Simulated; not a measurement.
# Na2S2O8, PBE: a self-consistent calculation at fixed positions

Program: an electronic-structure code (development build), plane waves with its own PAW datasets. The cell is disordered. It was generated, and needn't be a real material.

## Input

Lengths are in Å, energies in eV and positions fractional. Keys for the starting density, mixing and convergence are left out.

```yaml
crystal:
  lattice:
    - [6.093669, 0.781989, -0.634554]
    - [-0.634287, 4.650721, -3.876686]
    - [-0.233319, 1.382364, 4.134288]
  atoms:
    - { symbol: Na, position: [0.742201, 0.584218, 0.402877] }
    - { symbol: Na, position: [0.757408, 0.168604, 0.701361] }
    - { symbol: S, position: [0.459725, 0.195124, 0.179331] }
    - { symbol: S, position: [0.73078, 0.872933, 0.044485] }
    - { symbol: O, position: [0.973104, 0.152284, 0.228298] }
    - { symbol: O, position: [0.118915, 0.408384, 0.205404] }
    - { symbol: O, position: [0.450297, 0.887971, 0.306043] }
    - { symbol: O, position: [0.435868, 0.89133, 0.728964] }
    - { symbol: O, position: [0.080127, 0.846371, 0.023545] }
    - { symbol: O, position: [0.160093, 0.089804, 0.877433] }
    - { symbol: O, position: [0.333848, 0.362089, 0.846681] }
    - { symbol: O, position: [0.328282, 0.670247, 0.870707] }
kpoints:
  mp_grid: { grid: [3, 3, 5], shift: [0.5, 0.5, 0.5] }
magnetization:
  spin_polarized: false
scf:
  occupations: { method: fermi_dirac }
  lower_state_search: "off"
hamiltonian:
  pseudopotentials: { kind: paw }
  xc: pbe
basis:
  ecutwfc: 420
```

## Result

- Free energy: -9285.2072 eV per cell, -773.7673 eV per atom (its zero depends on the PAW datasets)
- Energy extrapolated to zero smearing: -9285.0808 eV per cell
- Valence electrons: 78
- k-points at the start of the run: 23
- Spin: not polarised

Electrons near each atom are the smooth valence density's integral over a sphere (radii in Å: Na 1.40, S 1.32, O 0.95). The spheres may overlap, only waves up to 11 Å⁻¹ are summed, and the values aren't ionic charges.

| Atom | Electrons |
|---|---|
| Na 1 | 8.27 |
| Na 2 | 8.32 |
| S 3 | 5.08 |
| S 4 | 5.22 |
| O 5 | 5.35 |
| O 6 | 5.27 |
| O 7 | 5.35 |
| O 8 | 5.35 |
| O 9 | 5.28 |
| O 10 | 5.26 |
| O 11 | 5.30 |
| O 12 | 5.24 |

Long-wave Fourier components of the smooth valence density, as its integral over the cell times exp(-iG·r), in electrons:

| h k l | d, Å | Re | Im |
|---|---|---|---|
| 1 0 0 | 6.137 | -3.53 | -4.11 |
| 0 1 0 | 5.689 | 10.4 | -2.21 |
| 1 1 0 | 4.218 | -0.53 | -7.11 |
| 1 -1 0 | 4.127 | -1.49 | 7.85 |
| 0 0 1 | 4.062 | 11.1 | -0.65 |
| 0 1 -1 | 4.047 | 5.13 | -4.70 |
| 1 1 -1 | 3.564 | 10.4 | -2.73 |
| 1 0 -1 | 3.546 | 0.74 | -8.09 |
| 1 0 1 | 3.248 | 9.33 | -21.8 |
| 1 -1 1 | 3.219 | 3.63 | -1.60 |
| 2 0 0 | 3.069 | -6.69 | 3.02 |
| 0 1 1 | 2.863 | 7.46 | 4.60 |
| 0 2 -1 | 2.848 | -7.82 | 11.8 |
| 0 2 0 | 2.844 | -2.88 | -1.71 |

This state isn't known to be the ground state.
